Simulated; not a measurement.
# Pd3Lu4Pb2, a composed functional: a self-consistent calculation at fixed positions

Program: an electronic-structure code (development build), plane waves with its own PAW datasets. The cell is a crystal's, with a point defect. It was generated, and needn't be a real material.

## Input

Lengths are in Å, energies in eV and positions fractional. Keys for the starting density, mixing and convergence are left out.

```yaml
crystal:
  lattice:
    - [7.509067, 0.017682, -0.004661]
    - [0.017682, 7.532293, 0.025348]
    - [-0.002157, 0.01173, 3.47105]
  atoms:
    - { symbol: Pd, position: [0.120233, 0.400301, 0.981545] }
    - { symbol: Pd, position: [0.649812, 0.126462, 0.035969] }
    - { symbol: Pd, position: [0.846322, 0.654623, 0.983778] }
    - { symbol: Lu, position: [0.184207, 0.677058, 0.451122] }
    - { symbol: Lu, position: [0.341039, 0.157962, 0.497357] }
    - { symbol: Lu, position: [0.849741, 0.347171, 0.52085] }
    - { symbol: Lu, position: [0.622672, 0.84436, 0.425518] }
    - { symbol: Pb, position: [0.983886, 0.018942, 0.021845] }
    - { symbol: Pb, position: [0.506745, 0.521782, 0.959837] }
kpoints:
  mp_grid: { grid: [3, 3, 5], shift: [0.5, 0.5, 0.0] }
magnetization:
  spin_polarized: false
scf:
  occupations: { method: fermi_dirac }
  lower_state_search: "off"
hamiltonian:
  pseudopotentials: { kind: paw }
  xc: { exchange: { slater: 0.8, pbe: 0.2 }, correlation: lda }
basis:
  ecutwfc: 420
```

## Result

- Free energy: -102241.7224 eV per cell, -11360.1914 eV per atom (its zero depends on the PAW datasets)
- Energy extrapolated to zero smearing: -102241.6152 eV per cell
- Valence electrons: 182
- k-points at the start of the run: 23
- Spin: not polarised

Electrons near each atom are the smooth valence density's integral over a sphere (radii in Å: Pd 1.40, Lu 1.40, Pb 1.40). The spheres may overlap, only waves up to 11 Å⁻¹ are summed, and the values aren't ionic charges.

| Atom | Electrons |
|---|---|
| Pd 1 | 17.53 |
| Pd 2 | 17.57 |
| Pd 3 | 17.47 |
| Lu 4 | 22.93 |
| Lu 5 | 22.87 |
| Lu 6 | 23.08 |
| Lu 7 | 23.09 |
| Pb 8 | 12.22 |
| Pb 9 | 12.24 |

Long-wave Fourier components of the smooth valence density, as its integral over the cell times exp(-iG·r), in electrons:

| h k l | d, Å | Re | Im |
|---|---|---|---|
| 0 1 0 | 7.532 | -9.19 | -6.09 |
| 1 0 0 | 7.509 | 5.50 | 11.8 |
| 1 1 0 | 5.330 | -28.1 | 6.75 |
| 1 -1 0 | 5.305 | -21.4 | 9.43 |
| 0 2 0 | 3.766 | -16.4 | -14.9 |
| 2 0 0 | 3.755 | -16.3 | -10.3 |
| 0 0 1 | 3.471 | -15.8 | -11.0 |
| 1 2 0 | 3.373 | -23.3 | 11.9 |
| 2 1 0 | 3.366 | 33.8 | -8.56 |
| 1 -2 0 | 3.360 | 25.7 | -10.1 |
| 2 -1 0 | 3.354 | -25.8 | -6.83 |
| 0 1 1 | 3.160 | 1.54 | -14.8 |
| 1 0 -1 | 3.152 | 11.9 | 12.0 |
| 1 0 1 | 3.149 | 13.4 | 22.7 |

This state isn't known to be the ground state.
